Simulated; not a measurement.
# Co3Ta, a composed functional: a self-consistent calculation at fixed positions

Program: an electronic-structure code (development build), plane waves with its own PAW datasets. The cell is a known structure type with other elements put in, then strained and with its atoms displaced. It was generated, and needn't be a real material.

## Input

Lengths are in Å, energies in eV and positions fractional. Keys for the starting density, mixing and convergence are left out.

```yaml
crystal:
  lattice:
    - [3.777724, -0.001725, -0.078473]
    - [-0.001725, 3.664742, 0.023163]
    - [-0.078473, 0.023163, 3.785341]
  atoms:
    - { symbol: Co, position: [0.993129, 0.51394, 0.509089] }
    - { symbol: Co, position: [0.502605, 0.99458, 0.489371] }
    - { symbol: Co, position: [0.493627, 0.555259, 0.98354] }
    - { symbol: Ta, position: [0.02141, 0.982212, 0.972887] }
kpoints:
  mp_grid: { grid: [5, 5, 5], shift: [0.0, 0.0, 0.0] }
magnetization:
  spin_polarized: false
scf:
  occupations: { method: fermi_dirac }
  lower_state_search: "off"
hamiltonian:
  pseudopotentials: { kind: paw }
  xc: { exchange: { rpw86: 0.65, rpbe: 0.35 }, correlation: lyp }
basis:
  ecutwfc: 420
```

## Result

- Free energy: -25407.8632 eV per cell, -6351.9658 eV per atom (its zero depends on the PAW datasets)
- Energy extrapolated to zero smearing: -25407.7850 eV per cell
- Valence electrons: 64
- k-points at the start of the run: 63
- Spin: not polarised

Electrons near each atom are the smooth valence density's integral over a sphere (radii in Å: Co 1.39, Ta 1.40). The spheres may overlap, only waves up to 11 Å⁻¹ are summed, and the values aren't ionic charges.

| Atom | Electrons |
|---|---|
| Co 1 | 16.98 |
| Co 2 | 16.94 |
| Co 3 | 17.05 |
| Ta 4 | 11.36 |

Long-wave Fourier components of the smooth valence density, as its integral over the cell times exp(-iG·r), in electrons:

| h k l | d, Å | Re | Im |
|---|---|---|---|
| 0 0 1 | 3.783 | -5.88 | 2.73 |
| 1 0 0 | 3.775 | -5.82 | -0.85 |
| 0 1 0 | 3.664 | -4.97 | 7.33 |
| 1 0 -1 | 2.729 | -6.44 | -3.22 |
| 0 1 1 | 2.648 | -6.15 | 1.55 |
| 1 -1 0 | 2.630 | -7.15 | 2.15 |
| 1 1 0 | 2.629 | -6.76 | -3.36 |
| 1 0 1 | 2.618 | -6.13 | -0.71 |
| 0 1 -1 | 2.616 | -5.06 | 4.84 |
| 1 -1 -1 | 2.199 | 34.1 | 1.97 |
| 1 1 -1 | 2.179 | 33.9 | -5.25 |
| 1 1 1 | 2.139 | 33.9 | -1.66 |
| 1 -1 1 | 2.122 | 32.7 | 5.35 |
| 0 0 2 | 1.891 | 29.8 | 3.05 |

This state isn't known to be the ground state.
